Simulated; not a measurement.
# Al2W2S8, PBE: a self-consistent calculation at fixed positions

Program: an electronic-structure code (development build), plane waves with its own PAW datasets. The cell is a known structure type with other elements put in, then strained and with its atoms displaced. It was generated, and needn't be a real material.

## Input

Lengths are in Å, energies in eV and positions fractional. Keys for the starting density, mixing and convergence are left out.

```yaml
crystal:
  lattice:
    - [5.522408, 3.38608, -0.096656]
    - [5.417593, -3.21946, -0.056012]
    - [0.295267, 0.035659, -5.424422]
  atoms:
    - { symbol: Al, position: [0.257765, 0.264057, 0.510629] }
    - { symbol: Al, position: [0.74389, 0.73457, 0.486403] }
    - { symbol: W, position: [0.760691, 0.22877, 0.002061] }
    - { symbol: W, position: [0.222601, 0.77292, 0.999927] }
    - { symbol: S, position: [0.394755, 0.909674, 0.695239] }
    - { symbol: S, position: [0.095592, 0.608426, 0.295317] }
    - { symbol: S, position: [0.600171, 0.086356, 0.30861] }
    - { symbol: S, position: [0.901127, 0.399204, 0.695005] }
    - { symbol: S, position: [0.112027, 0.113227, 0.220728] }
    - { symbol: S, position: [0.881503, 0.888337, 0.7796] }
    - { symbol: S, position: [0.409974, 0.398105, 0.807482] }
    - { symbol: S, position: [0.590751, 0.60305, 0.19664] }
kpoints:
  mp_grid: { grid: [3, 3, 4], shift: [0.0, 0.0, 0.5] }
magnetization:
  spin_polarized: false
scf:
  occupations: { method: fermi_dirac }
  lower_state_search: "off"
hamiltonian:
  pseudopotentials: { kind: paw }
  xc: pbe
basis:
  ecutwfc: 420
```

## Result

- Free energy: -29065.7987 eV per cell, -2422.1499 eV per atom (its zero depends on the PAW datasets)
- Energy extrapolated to zero smearing: -29065.7331 eV per cell
- Valence electrons: 82
- k-points at the start of the run: 18
- Spin: not polarised

Electrons near each atom are the smooth valence density's integral over a sphere (radii in Å: Al 1.40, W 1.40, S 1.32). The spheres may overlap, only waves up to 11 Å⁻¹ are summed, and the values aren't ionic charges.

| Atom | Electrons |
|---|---|
| Al 1 | 3.08 |
| Al 2 | 3.18 |
| W 3 | 12.88 |
| W 4 | 12.94 |
| S 5 | 5.70 |
| S 6 | 5.78 |
| S 7 | 5.75 |
| S 8 | 5.71 |
| S 9 | 5.58 |
| S 10 | 5.61 |
| S 11 | 5.63 |
| S 12 | 5.58 |

Long-wave Fourier components of the smooth valence density, as its integral over the cell times exp(-iG·r), in electrons:

| h k l | d, Å | Re | Im |
|---|---|---|---|
| 1 0 0 | 5.726 | 1.84 | 0.28 |
| 0 1 0 | 5.575 | 2.98 | 0.26 |
| 1 1 0 | 5.456 | 17.2 | 0.97 |
| 0 0 1 | 5.420 | 17.5 | -0.26 |
| 1 0 1 | 4.029 | 0.79 | -0.22 |
| 1 1 1 | 3.983 | 23.2 | 1.04 |
| 0 1 1 | 3.936 | 1.59 | 0.00 |
| 1 0 -1 | 3.849 | 2.01 | 0.06 |
| 0 1 -1 | 3.838 | 1.24 | 0.11 |
| 1 1 -1 | 3.721 | 22.7 | 1.19 |
| 1 -1 0 | 3.301 | -14.2 | -1.01 |
| 2 1 0 | 3.228 | 0.01 | -0.05 |
| 1 2 0 | 3.146 | 0.33 | 0.20 |
| 2 0 0 | 2.863 | -8.47 | -1.33 |

This state isn't known to be the ground state.
